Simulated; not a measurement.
# Se, PBE: a self-consistent calculation at fixed positions

Program: an electronic-structure code (development build), plane waves with its own PAW datasets. The system is an isolated atom, molecule or cluster in a periodic box.

## Input

Lengths are in Å, energies in eV and positions fractional. Keys for the starting density, mixing and convergence are left out.

```yaml
crystal:
  lattice:
    - [7.178324, 0.0, 0.0]
    - [0.0, 5.895869, 0.0]
    - [0.0, 0.0, 9.36631]
  atoms:
    - { symbol: Se, position: [0.831964, 0.17867, 0.949087] }
kpoints:
  mp_grid: { grid: [1, 1, 1], shift: [0.0, 0.0, 0.0] }
magnetization:
  spin_polarized: false
scf:
  occupations: { method: fermi_dirac }
  lower_state_search: "off"
hamiltonian:
  pseudopotentials: { kind: paw }
  xc: pbe
basis:
  ecutwfc: 420
```

## Result

- Free energy: -5465.8990 eV per cell, -5465.8990 eV per atom (its zero depends on the PAW datasets)
- Energy extrapolated to zero smearing: -5465.7083 eV per cell
- Valence electrons: 16
- k-points at the start of the run: 1
- Spin: not polarised

Electrons near each atom are the smooth valence density's integral over a sphere (radii in Å: Se 1.40). The spheres may overlap, only waves up to 11 Å⁻¹ are summed, and the values aren't ionic charges.

| Atom | Electrons |
|---|---|
| Se 1 | 14.46 |

Long-wave Fourier components of the smooth valence density, as its integral over the cell times exp(-iG·r), in electrons:

| h k l | d, Å | Re | Im |
|---|---|---|---|
| 0 0 1 | 9.366 | 14.4 | 4.78 |
| 1 0 0 | 7.178 | 7.25 | 12.8 |
| 0 1 0 | 5.896 | 6.16 | -12.8 |
| 1 0 1 | 5.697 | 2.73 | 13.8 |
| 1 0 -1 | 5.697 | 10.4 | 9.44 |
| 0 1 1 | 4.990 | 9.45 | -9.78 |
| 0 1 -1 | 4.990 | 1.74 | -13.5 |
| 0 0 2 | 4.683 | 10.7 | 7.93 |
| 1 1 0 | 4.556 | 13.2 | -0.88 |
| 1 -1 0 | 4.556 | -7.54 | 10.8 |
| 1 1 1 | 4.097 | 12.3 | 3.17 |
| 1 1 -1 | 4.097 | 11.7 | -4.78 |
| 1 -1 1 | 4.097 | -10.1 | 7.60 |
| 1 -1 -1 | 4.097 | -3.60 | 12.2 |

This state isn't known to be the ground state.
